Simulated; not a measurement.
# Al2LuGe2, PBE: a self-consistent calculation at fixed positions

Program: an electronic-structure code (development build), plane waves with its own PAW datasets. The cell matches entry 1537026 of the Crystallography Open Database, at 1.012 times its volume per atom.

## Input

Lengths are in Å, energies in eV and positions fractional. Keys for the starting density, mixing and convergence are left out.

```yaml
crystal:
  lattice:
    - [4.176021, 0.0, 0.0]
    - [-2.088011, 3.616545, 0.0]
    - [0.0, 0.0, 6.640476]
  atoms:
    - { symbol: Al, position: [0.3333, 0.6667, 0.6415] }
    - { symbol: Al, position: [0.6667, 0.3333, 0.3585] }
    - { symbol: Lu, position: [0.0, 0.0, 0.0] }
    - { symbol: Ge, position: [0.3333, 0.6667, 0.25137] }
    - { symbol: Ge, position: [0.6667, 0.3333, 0.74863] }
kpoints:
  mp_grid: { grid: [5, 5, 3], shift: [0.0, 0.0, 0.0] }
magnetization:
  spin_polarized: false
scf:
  occupations: { method: fermi_dirac, width: 0.0658 }
  lower_state_search: "off"
hamiltonian:
  pseudopotentials: { kind: paw }
  xc: pbe
basis:
  ecutwfc: 420
```

## Result

- Free energy: -24399.1386 eV per cell, -4879.8277 eV per atom (its zero depends on the PAW datasets)
- Energy extrapolated to zero smearing: -24399.1257 eV per cell
- Valence electrons: 59
- k-points at the start of the run: 24
- Spin: not polarised

Electrons near each atom are the smooth valence density's integral over a sphere (radii in Å: Al 1.40, Lu 1.40, Ge 1.40). The spheres may overlap, only waves up to 11 Å⁻¹ are summed, and the values aren't ionic charges.

| Atom | Electrons |
|---|---|
| Al 1 | 2.23 |
| Al 2 | 2.23 |
| Lu 3 | 22.88 |
| Ge 4 | 13.31 |
| Ge 5 | 13.31 |

Long-wave Fourier components of the smooth valence density, as its integral over the cell times exp(-iG·r), in electrons:

| h k l | d, Å | Re | Im |
|---|---|---|---|
| 0 0 1 | 6.641 | 19.8 | 0.00 |
| 1 0 0 | 3.616 | 7.26 | 0.00 |
| 0 1 0 | 3.616 | 7.26 | 0.00 |
| 1 -1 0 | 3.616 | 7.25 | 0.00 |
| 0 0 2 | 3.320 | -2.79 | 0.00 |
| 1 0 1 | 3.176 | 1.59 | 0.00 |
| 1 0 -1 | 3.176 | 34.7 | 0.00 |
| 0 1 1 | 3.176 | 34.7 | 0.00 |
| 0 1 -1 | 3.176 | 1.59 | 0.00 |
| 1 -1 1 | 3.176 | 34.7 | 0.00 |
| 1 -1 -1 | 3.176 | 1.60 | 0.00 |
| 0 1 2 | 2.446 | 23.3 | 0.00 |
| 0 1 -2 | 2.446 | 23.6 | 0.00 |
| 1 0 2 | 2.446 | 23.6 | 0.00 |

This state isn't known to be the ground state.
